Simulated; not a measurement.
# Se16Mo4Cu4, r2SCAN: a self-consistent calculation at fixed positions

Program: an electronic-structure code (development build), plane waves with its own PAW datasets. The cell is disordered. It was generated, and needn't be a real material.

## Input

Lengths are in Å, energies in eV and positions fractional. Keys for the starting density, mixing and convergence are left out.

```yaml
crystal:
  lattice:
    - [9.493639, -0.234467, -0.630716]
    - [0.388367, 7.57422, 0.246085]
    - [0.992312, 0.01866, 8.196325]
  atoms:
    - { symbol: Se, position: [0.801451, 0.696024, 0.47019] }
    - { symbol: Se, position: [0.802605, 0.461368, 0.193599] }
    - { symbol: Se, position: [0.354212, 0.989137, 0.740077] }
    - { symbol: Se, position: [0.203897, 0.685872, 0.825746] }
    - { symbol: Mo, position: [0.180908, 0.302551, 0.842777] }
    - { symbol: Mo, position: [0.981101, 0.895726, 0.686791] }
    - { symbol: Mo, position: [0.544685, 0.35409, 0.829899] }
    - { symbol: Mo, position: [0.661619, 0.014908, 0.634392] }
    - { symbol: Se, position: [0.547821, 0.989905, 0.987947] }
    - { symbol: Se, position: [0.074614, 0.684707, 0.224314] }
    - { symbol: Se, position: [0.667032, 0.377699, 0.486502] }
    - { symbol: Se, position: [0.242057, 0.02502, 0.300807] }
    - { symbol: Cu, position: [0.560128, 0.874531, 0.318619] }
    - { symbol: Cu, position: [0.896794, 0.054237, 0.351099] }
    - { symbol: Cu, position: [0.13252, 0.51555, 0.525501] }
    - { symbol: Cu, position: [0.063521, 0.993013, 0.032152] }
    - { symbol: Se, position: [0.809347, 0.816407, 0.114005] }
    - { symbol: Se, position: [0.713355, 0.68396, 0.832624] }
    - { symbol: Se, position: [0.910441, 0.285052, 0.654654] }
    - { symbol: Se, position: [0.078776, 0.32088, 0.199981] }
    - { symbol: Se, position: [0.799863, 0.180562, 0.988237] }
    - { symbol: Se, position: [0.483503, 0.681681, 0.616912] }
    - { symbol: Se, position: [0.472398, 0.248881, 0.284614] }
    - { symbol: Se, position: [0.418235, 0.640473, 0.035448] }
kpoints:
  mp_grid: { grid: [2, 3, 3], shift: [0.0, 0.0, 0.0] }
magnetization:
  spin_polarized: false
scf:
  occupations: { method: fermi_dirac }
  lower_state_search: "off"
hamiltonian:
  pseudopotentials: { kind: paw }
  xc: r2scan
basis:
  ecutwfc: 500
```

## Result

- Free energy: -134022.3913 eV per cell, -5584.2663 eV per atom (its zero depends on the PAW datasets)
- Energy extrapolated to zero smearing: -134021.9820 eV per cell
- Valence electrons: 388
- k-points at the start of the run: 10
- Spin: not polarised

Electrons near each atom are the smooth valence density's integral over a sphere (radii in Å: Se 1.40, Mo 1.40, Cu 1.40). The spheres may overlap, only waves up to 11 Å⁻¹ are summed, and the values aren't ionic charges.

| Atom | Electrons |
|---|---|
| Se 1 | 14.78 |
| Se 2 | 14.78 |
| Se 3 | 14.76 |
| Se 4 | 14.81 |
| Mo 5 | 12.02 |
| Mo 6 | 12.04 |
| Mo 7 | 12.03 |
| Mo 8 | 12.09 |
| Se 9 | 14.74 |
| Se 10 | 14.75 |
| Se 11 | 14.80 |
| Se 12 | 14.68 |
| Cu 13 | 17.96 |
| Cu 14 | 17.99 |
| Cu 15 | 17.95 |
| Cu 16 | 18.12 |
| Se 17 | 14.78 |
| Se 18 | 14.76 |
| Se 19 | 14.76 |
| Se 20 | 14.72 |
| Se 21 | 14.72 |
| Se 22 | 14.78 |
| Se 23 | 14.66 |
| Se 24 | 14.72 |

Long-wave Fourier components of the smooth valence density, as its integral over the cell times exp(-iG·r), in electrons:

| h k l | d, Å | Re | Im |
|---|---|---|---|
| 1 0 0 | 9.501 | 12.5 | 32.0 |
| 0 0 1 | 8.238 | 5.53 | -12.2 |
| 0 1 0 | 7.580 | 24.2 | 17.0 |
| 1 0 1 | 6.394 | 11.4 | -37.1 |
| 1 0 -1 | 6.067 | -12.1 | 7.85 |
| 1 1 0 | 5.990 | -1.69 | -8.96 |
| 1 -1 0 | 5.862 | -5.81 | 19.5 |
| 0 1 1 | 5.691 | 12.8 | -11.4 |
| 0 1 -1 | 5.472 | 28.8 | 14.4 |
| 1 1 1 | 5.001 | 19.0 | 16.5 |
| 1 -1 1 | 4.782 | -2.26 | -6.16 |
| 1 -1 -1 | 4.771 | 26.4 | 10.4 |
| 2 0 0 | 4.751 | 10.8 | -23.5 |
| 1 1 -1 | 4.703 | 13.6 | -20.5 |

This state isn't known to be the ground state.
